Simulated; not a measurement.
# Si2Ir2, PBE: a self-consistent calculation at fixed positions

Program: an electronic-structure code (development build), plane waves with its own PAW datasets. The cell is a known structure type with other elements put in, then strained and with its atoms displaced. It was generated, and needn't be a real material.

## Input

Lengths are in Å, energies in eV and positions fractional. Keys for the starting density, mixing and convergence are left out.

```yaml
crystal:
  lattice:
    - [1.819318, 3.151389, 0.01706]
    - [-1.828113, 3.156467, 0.018691]
    - [-0.002278, 0.028814, 5.132079]
  atoms:
    - { symbol: Si, position: [0.28853, 0.33631, 0.240529] }
    - { symbol: Si, position: [0.712204, 0.701839, 0.723761] }
    - { symbol: Ir, position: [0.974499, 0.952906, 0.010238], spin: 1, spin_axis: [-0.10892, 0.35358, 0.92904] }
    - { symbol: Ir, position: [0.955297, 0.05918, 0.437433], spin: 1, spin_axis: [-0.00154, -0.50295, -0.86432] }
kpoints:
  mp_grid: { grid: [6, 6, 4], shift: [0.5, 0.5, 0.5] }
magnetization:
  noncollinear: true
  spin_orbit: false
scf:
  occupations: { method: gaussian, width: 0.0483 }
hamiltonian:
  pseudopotentials: { kind: paw }
  xc: pbe
basis:
  ecutwfc: 420
```

## Result

- Free energy: -25141.4626 eV per cell, -6285.3657 eV per atom (its zero depends on the PAW datasets)
- Energy extrapolated to zero smearing: -25141.4621 eV per cell
- Valence electrons: 42
- k-points at the start of the run: 72
- Spin: spinor wavefunctions, with every site's spin moment under 0.01 μB

Electrons near each atom are the smooth valence density's integral over a sphere (radii in Å: Si 1.40, Ir 1.40). The spheres may overlap, only waves up to 11 Å⁻¹ are summed, and the values aren't ionic charges.

| Atom | Electrons |
|---|---|
| Si 1 | 4.50 |
| Si 2 | 3.79 |
| Ir 3 | 16.74 |
| Ir 4 | 16.82 |

Long-wave Fourier components of the smooth valence density, as the integral over the cell of the density times exp(-iG·r), in electrons:

| h k l | d, Å | Re | Im |
|---|---|---|---|
| 0 0 1 | 5.132 | 0.78 | -6.31 |
| 0 1 0 | 3.161 | 18.7 | -0.65 |
| 1 1 0 | 3.154 | 17.8 | 3.99 |
| 1 0 0 | 3.154 | 19.8 | 4.54 |
| 1 1 1 | 2.701 | 0.56 | 0.80 |
| 0 1 1 | 2.699 | -1.53 | 1.97 |
| 1 0 1 | 2.693 | 0.53 | -4.85 |
| 0 1 -1 | 2.684 | 3.21 | 9.05 |
| 1 0 -1 | 2.681 | 1.23 | 2.81 |
| 1 1 -1 | 2.674 | -0.89 | 8.78 |
| 0 0 2 | 2.566 | 13.0 | 4.63 |
| 1 1 2 | 2.002 | 9.80 | 5.38 |
| 0 1 2 | 1.998 | 10.8 | 3.36 |
| 1 0 2 | 1.995 | 8.35 | 5.12 |

This state isn't known to be the ground state.
